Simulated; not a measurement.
# Hg2La4, PBEsol: a self-consistent calculation at fixed positions

Program: an electronic-structure code (development build), plane waves with its own PAW datasets. The cell is a known structure type with other elements put in, at an estimated volume. It was generated, and needn't be a real material.

## Input

Lengths are in Å, energies in eV and positions fractional. Keys for the starting density, mixing and convergence are left out.

```yaml
crystal:
  lattice:
    - [0.0, 0.0, 6.037621]
    - [3.936422, -3.936422, 3.01881]
    - [3.936422, 3.936422, -3.01881]
  atoms:
    - { symbol: Hg, position: [0.25, 0.0, 0.0] }
    - { symbol: Hg, position: [0.75, 0.0, 0.0] }
    - { symbol: La, position: [0.658, 0.5, 0.816] }
    - { symbol: La, position: [0.158, 0.184, 0.5] }
    - { symbol: La, position: [0.342, 0.5, 0.184] }
    - { symbol: La, position: [0.842, 0.816, 0.5] }
kpoints:
  mp_grid: { grid: [4, 3, 3], shift: [0.0, 0.5, 0.5] }
magnetization:
  spin_polarized: false
scf:
  occupations: { method: fermi_dirac, width: 0.0161 }
  lower_state_search: "off"
hamiltonian:
  pseudopotentials: { kind: paw }
  xc: pbesol
basis:
  ecutwfc: 420
```

## Result

- Free energy: -51982.9454 eV per cell, -8663.8242 eV per atom (its zero depends on the PAW datasets)
- Energy extrapolated to zero smearing: -51982.9379 eV per cell
- Valence electrons: 84
- k-points at the start of the run: 14
- Spin: not polarised

Electrons near each atom are the smooth valence density's integral over a sphere (radii in Å: Hg 1.40, La 1.40). The spheres may overlap, only waves up to 11 Å⁻¹ are summed, and the values aren't ionic charges.

| Atom | Electrons |
|---|---|
| Hg 1 | 18.70 |
| Hg 2 | 18.70 |
| La 3 | 8.24 |
| La 4 | 8.24 |
| La 5 | 8.24 |
| La 6 | 8.24 |

Long-wave Fourier components of the smooth valence density, as its integral over the cell times exp(-iG·r), in electrons:

| h k l | d, Å | Re | Im |
|---|---|---|---|
| 0 0 1 | 5.567 | 25.0 | 0.00 |
| 0 1 0 | 5.567 | 25.0 | 0.00 |
| 0 1 1 | 3.936 | 20.7 | 0.00 |
| 0 1 -1 | 3.936 | 20.7 | 0.00 |
| 1 2 0 | 3.042 | -12.4 | 0.00 |
| 1 2 -1 | 3.042 | 12.4 | 0.00 |
| 1 0 1 | 3.042 | -12.4 | 0.00 |
| 1 0 -2 | 3.042 | 12.4 | 0.00 |
| 1 1 1 | 3.042 | 12.4 | 0.00 |
| 1 1 -2 | 3.042 | -12.4 | 0.00 |
| 1 -1 0 | 3.042 | 12.4 | 0.00 |
| 1 -1 -1 | 3.042 | -12.4 | 0.00 |
| 2 1 -1 | 3.019 | -9.16 | 0.00 |
| 0 0 2 | 2.784 | 25.6 | 0.00 |

This state isn't known to be the ground state.
